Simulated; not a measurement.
# Mg4Pd4Eu4, a composed functional: a self-consistent calculation at fixed positions

Program: an electronic-structure code (development build), plane waves with its own PAW datasets. The cell is disordered. It was generated, and needn't be a real material.

## Input

Lengths are in Å, energies in eV and positions fractional. Keys for the starting density, mixing and convergence are left out.

```yaml
crystal:
  lattice:
    - [6.494787, -0.030635, 1.357483]
    - [-0.348843, 7.228772, 0.928658]
    - [1.039654, 0.697725, 6.453294]
  atoms:
    - { symbol: Mg, position: [0.295695, 0.594436, 0.779269] }
    - { symbol: Mg, position: [0.947433, 0.664131, 0.689368] }
    - { symbol: Mg, position: [0.269462, 0.954804, 0.608901] }
    - { symbol: Mg, position: [0.372612, 0.338542, 0.438539] }
    - { symbol: Pd, position: [0.045884, 0.285859, 0.82791] }
    - { symbol: Pd, position: [0.640961, 0.093646, 0.608451] }
    - { symbol: Pd, position: [0.687203, 0.679631, 0.467985] }
    - { symbol: Pd, position: [0.797411, 0.432482, 0.224065] }
    - { symbol: Eu, position: [0.227717, 0.71266, 0.203142] }
    - { symbol: Eu, position: [0.582709, 0.33843, 0.927275] }
    - { symbol: Eu, position: [0.746001, 0.902399, 0.008864] }
    - { symbol: Eu, position: [0.088448, 0.136448, 0.268769] }
kpoints:
  mp_grid: { grid: [3, 3, 3], shift: [0.0, 0.5, 0.5] }
magnetization:
  spin_polarized: false
scf:
  occupations: { method: fermi_dirac }
  lower_state_search: "off"
hamiltonian:
  pseudopotentials: { kind: paw }
  xc: { exchange: { rpw86: 0.36, slater: 0.64 }, correlation: lyp }
basis:
  ecutwfc: 420
```

## Result

- Free energy: -69509.3792 eV per cell, -5792.4483 eV per atom (its zero depends on the PAW datasets)
- Energy extrapolated to zero smearing: -69507.6351 eV per cell
- Valence electrons: 180
- k-points at the start of the run: 14
- Spin: not polarised

Electrons near each atom are the smooth valence density's integral over a sphere (radii in Å: Mg 1.40, Pd 1.40, Eu 1.40). The spheres may overlap, only waves up to 11 Å⁻¹ are summed, and the values aren't ionic charges.

| Atom | Electrons |
|---|---|
| Mg 1 | 9.19 |
| Mg 2 | 9.15 |
| Mg 3 | 9.08 |
| Mg 4 | 9.14 |
| Pd 5 | 17.26 |
| Pd 6 | 17.18 |
| Pd 7 | 17.23 |
| Pd 8 | 17.21 |
| Eu 9 | 14.78 |
| Eu 10 | 14.82 |
| Eu 11 | 14.76 |
| Eu 12 | 14.82 |

Long-wave Fourier components of the smooth valence density, as its integral over the cell times exp(-iG·r), in electrons:

| h k l | d, Å | Re | Im |
|---|---|---|---|
| 0 1 0 | 7.067 | -9.84 | -10.3 |
| 1 0 0 | 6.162 | 3.76 | 16.9 |
| 0 0 1 | 5.954 | -5.45 | 2.26 |
| 1 0 1 | 5.394 | 12.5 | -4.71 |
| 0 1 1 | 5.237 | 0.60 | -3.11 |
| 1 -1 0 | 4.933 | -0.55 | 0.59 |
| 1 1 1 | 4.570 | -8.94 | -5.86 |
| 1 1 0 | 4.401 | 0.02 | -4.86 |
| 0 1 -1 | 4.082 | -12.3 | -15.0 |
| 1 -1 1 | 4.052 | -18.2 | 2.72 |
| 1 0 -1 | 3.658 | 9.89 | 8.60 |
| 1 -1 -1 | 3.587 | 4.26 | 22.4 |
| 0 2 0 | 3.533 | -16.6 | -5.16 |
| 0 2 1 | 3.435 | 1.20 | 32.7 |

This state isn't known to be the ground state.
